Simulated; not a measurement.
# N8C4Pb4, r2SCAN: a self-consistent calculation at fixed positions

Program: an electronic-structure code (development build), plane waves with its own PAW datasets. The cell matches entry 2310547 of the Crystallography Open Database, at 1.020 times its volume per atom.

## Input

Lengths are in Å, energies in eV and positions fractional. Keys for the starting density, mixing and convergence are left out.

```yaml
crystal:
  lattice:
    - [5.59038223, 0.0, 0.0]
    - [0.0, 11.81097862, 0.0]
    - [0.0, 0.0, 3.89303225]
  atoms:
    - { symbol: "N", position: [0.43, 0.144, 0.475] }
    - { symbol: "N", position: [0.57, 0.856, 0.975] }
    - { symbol: "N", position: [0.07, 0.644, 0.975] }
    - { symbol: "N", position: [0.93, 0.356, 0.475] }
    - { symbol: C, position: [0.62, 0.102, 0.46] }
    - { symbol: C, position: [0.38, 0.898, 0.96] }
    - { symbol: C, position: [0.88, 0.602, 0.96] }
    - { symbol: C, position: [0.12, 0.398, 0.46] }
    - { symbol: Pb, position: [0.1071, 0.1359, 0.0] }
    - { symbol: Pb, position: [0.8929, 0.8641, 0.5] }
    - { symbol: Pb, position: [0.3929, 0.6359, 0.5] }
    - { symbol: Pb, position: [0.6071, 0.3641, 0.0] }
    - { symbol: "N", position: [0.826, 0.059, 0.45] }
    - { symbol: "N", position: [0.174, 0.941, 0.95] }
    - { symbol: "N", position: [0.674, 0.559, 0.95] }
    - { symbol: "N", position: [0.326, 0.441, 0.45] }
kpoints:
  mp_grid: { grid: [3, 2, 5], shift: [0.5, 0.0, 0.0] }
magnetization:
  spin_polarized: false
scf:
  occupations: { method: fermi_dirac }
  lower_state_search: "off"
hamiltonian:
  pseudopotentials: { kind: paw }
  xc: r2scan
basis:
  ecutwfc: 500
```

## Result

- Free energy: -51767.3197 eV per cell, -3235.4575 eV per atom (its zero depends on the PAW datasets)
- Energy extrapolated to zero smearing: -51767.3197 eV per cell
- Valence electrons: 112
- k-points at the start of the run: 12
- Spin: not polarised

Electrons near each atom are the smooth valence density's integral over a sphere (radii in Å: N 1.02, C 1.06, Pb 1.40). The spheres may overlap, only waves up to 11 Å⁻¹ are summed, and the values aren't ionic charges.

| Atom | Electrons |
|---|---|
| N 1 | 5.40 |
| N 2 | 5.40 |
| N 3 | 5.40 |
| N 4 | 5.40 |
| C 5 | 5.33 |
| C 6 | 5.33 |
| C 7 | 5.33 |
| C 8 | 5.33 |
| Pb 9 | 11.83 |
| Pb 10 | 11.83 |
| Pb 11 | 11.83 |
| Pb 12 | 11.83 |
| N 13 | 5.29 |
| N 14 | 5.29 |
| N 15 | 5.29 |
| N 16 | 5.29 |

Long-wave Fourier components of the smooth valence density, as its integral over the cell times exp(-iG·r), in electrons:

| h k l | d, Å | Re | Im |
|---|---|---|---|
| 0 2 0 | 5.905 | 6.67 | 0.00 |
| 1 1 0 | 5.053 | 12.5 | 0.00 |
| 1 -1 0 | 5.053 | 12.5 | 0.00 |
| 1 2 0 | 4.060 | -13.2 | 0.00 |
| 1 -2 0 | 4.060 | 13.2 | 0.00 |
| 0 1 1 | 3.697 | -5.20 | -3.06 |
| 0 1 -1 | 3.697 | 5.20 | -3.06 |
| 1 3 0 | 3.219 | -3.63 | 0.00 |
| 1 -3 0 | 3.219 | -3.63 | 0.00 |
| 1 1 1 | 3.084 | 4.30 | -24.6 |
| 1 1 -1 | 3.084 | -4.30 | -24.6 |
| 1 -1 1 | 3.084 | 4.30 | -24.6 |
| 1 -1 -1 | 3.084 | -4.30 | -24.6 |
| 0 4 0 | 2.953 | -45.9 | 0.00 |

This state isn't known to be the ground state.
